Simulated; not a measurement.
# Si2H3BaGeGa, PBE: a self-consistent calculation at fixed positions

Program: an electronic-structure code (development build), plane waves with its own PAW datasets. The cell is a stack of two films. It was generated, and needn't be a real material.

## Input

Lengths are in Å, energies in eV and positions fractional. Keys for the starting density, mixing and convergence are left out.

```yaml
crystal:
  lattice:
    - [4.077249, 0.137763, 0.100609]
    - [0.180717, 5.463487, -0.166528]
    - [0.186451, -0.235259, 7.607931]
  atoms:
    - { symbol: Si, position: [0.32589, 0.671552, 0.343556] }
    - { symbol: Si, position: [0.326331, 0.523553, 0.070442] }
    - { symbol: H, position: [0.334735, 0.934765, 0.34651] }
    - { symbol: H, position: [0.329369, 0.259159, 0.069837] }
    - { symbol: Ba, position: [0.64355, 0.574358, 0.698343] }
    - { symbol: H, position: [0.131926, 0.443795, 0.529503] }
    - { symbol: Ge, position: [0.145228, 0.028219, 0.872333] }
    - { symbol: Ga, position: [0.153916, 0.116667, 0.527252] }
kpoints:
  mp_grid: { grid: [5, 4, 3], shift: [0.0, 0.0, 0.0] }
magnetization:
  spin_polarized: false
scf:
  occupations: { method: cold, width: 0.0164 }
  lower_state_search: "off"
hamiltonian:
  pseudopotentials: { kind: paw }
  xc: pbe
basis:
  ecutwfc: 420
```

## Result

- Free energy: -15342.5584 eV per cell, -1917.8198 eV per atom (its zero depends on the PAW datasets)
- Energy extrapolated to zero smearing: -15342.5581 eV per cell
- Valence electrons: 48
- k-points at the start of the run: 31
- Spin: not polarised

Electrons near each atom are the smooth valence density's integral over a sphere (radii in Å: Si 1.40, H 0.66, Ba 1.40, Ge 1.40, Ga 1.40). The spheres may overlap, only waves up to 11 Å⁻¹ are summed, and the values aren't ionic charges.

| Atom | Electrons |
|---|---|
| Si 1 | 3.53 |
| Si 2 | 3.48 |
| H 3 | 0.78 |
| H 4 | 0.74 |
| Ba 5 | 7.43 |
| H 6 | 0.65 |
| Ge 7 | 12.56 |
| Ga 8 | 11.97 |

Long-wave Fourier components of the smooth valence density, as its integral over the cell times exp(-iG·r), in electrons:

| h k l | d, Å | Re | Im |
|---|---|---|---|
| 0 0 1 | 7.590 | -4.91 | 14.0 |
| 0 1 0 | 5.446 | 10.2 | -4.63 |
| 0 1 -1 | 4.565 | -1.43 | -2.37 |
| 0 1 1 | 4.297 | 2.52 | 9.08 |
| 1 0 0 | 4.066 | 7.29 | -18.6 |
| 0 0 2 | 3.795 | 6.64 | 4.46 |
| 1 0 1 | 3.665 | 0.42 | 5.32 |
| 1 0 -1 | 3.509 | -2.77 | -3.43 |
| 1 1 0 | 3.372 | 5.29 | -21.5 |
| 0 1 -2 | 3.211 | 8.59 | -19.0 |
| 1 -1 0 | 3.155 | 19.2 | -8.09 |
| 1 1 1 | 3.086 | 15.3 | 8.09 |
| 1 1 -1 | 3.077 | -6.85 | 2.66 |
| 0 1 2 | 3.024 | 6.02 | 2.41 |

This state isn't known to be the ground state.
